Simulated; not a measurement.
# Co2C2O6, PBE +U: a self-consistent calculation at fixed positions

Program: an electronic-structure code (development build), plane waves with its own PAW datasets. The cell matches entry 1548825 of the Crystallography Open Database, at 1.035 times its volume per atom.

## Input

Lengths are in Å, energies in eV and positions fractional. Keys for the starting density, mixing and convergence are left out.

```yaml
crystal:
  lattice:
    - [2.35769452, 1.36121987, 5.04500503]
    - [-2.35769452, 1.36121987, 5.04500503]
    - [0.0, -2.72242963, 5.04500503]
  atoms:
    - { symbol: Co, position: [0.0, 0.0, 0.0], spin: -2.1 }
    - { symbol: Co, position: [0.5, 0.5, 0.5], spin: 2.1 }
    - { symbol: C, position: [0.25, 0.25, 0.25] }
    - { symbol: C, position: [0.75, 0.75, 0.75] }
    - { symbol: O, position: [0.5266, 0.9734, 0.25] }
    - { symbol: O, position: [0.25, 0.5266, 0.9734] }
    - { symbol: O, position: [0.9734, 0.25, 0.5266] }
    - { symbol: O, position: [0.4734, 0.0266, 0.75] }
    - { symbol: O, position: [0.75, 0.4734, 0.0266] }
    - { symbol: O, position: [0.0266, 0.75, 0.4734] }
kpoints:
  mp_grid: { grid: [5, 5, 5], shift: [0.5, 0.5, 0.5] }
magnetization:
  spin_polarized: true
scf:
  occupations: { method: fermi_dirac }
  lower_state_search: "off"
hamiltonian:
  pseudopotentials: { kind: paw }
  xc: pbe
  hubbard:
    projectors: all-electron-ortho-atomic
    sites: [{ species: Co, l: d, u_eff: 5.37 }]
basis:
  ecutwfc: 420
```

## Result

- Free energy: -14153.2757 eV per cell, -1415.3276 eV per atom (its zero depends on the PAW datasets)
- Valence electrons: 78
- Spin: collinear
- Total spin moment of the cell: about 0.0 μB

Electrons near each atom are the smooth valence density's integral over a sphere (radii in Å: Co 1.39, C 1.06, O 0.95). The spheres may overlap, only waves up to 11 Å⁻¹ are summed, and the values aren't ionic charges. The spin moments are the program's own, from other spheres that don't overlap.

| Atom | Electrons | Spin moment, μB |
|---|---|---|
| Co 1 | 16.24 | -2.65 |
| Co 2 | 16.24 | 2.65 |
| C 3 | 5.73 | 0.00 |
| C 4 | 5.73 | 0.00 |
| O 5 | 5.96 | 0.00 |
| O 6 | 5.96 | 0.00 |
| O 7 | 5.96 | 0.00 |
| O 8 | 5.96 | 0.00 |
| O 9 | 5.96 | 0.00 |
| O 10 | 5.96 | 0.00 |

Long-wave Fourier components of the smooth valence density, as its integral over the cell times exp(-iG·r), in electrons:

| h k l | d, Å | Re | Im |
|---|---|---|---|
| 1 1 0 | 3.594 | 15.5 | 0.00 |
| 0 1 1 | 3.594 | 15.5 | 0.00 |
| 1 0 1 | 3.594 | 15.5 | 0.00 |
| 1 2 1 | 2.776 | 33.1 | 0.00 |
| 2 1 1 | 2.776 | 33.1 | 0.00 |
| 1 1 2 | 2.776 | 33.1 | 0.00 |
| 2 2 2 | 2.522 | -4.15 | 0.00 |
| 0 1 -1 | 2.358 | 15.0 | 0.00 |
| 1 -1 0 | 2.358 | 15.0 | 0.00 |
| 1 0 -1 | 2.358 | 15.0 | 0.00 |
| 1 2 0 | 2.136 | -15.1 | 0.00 |
| 0 2 1 | 2.136 | 15.1 | 0.00 |
| 2 1 0 | 2.136 | 15.1 | 0.00 |
| 0 1 2 | 2.136 | -15.1 | 0.00 |

This state isn't known to be the ground state.
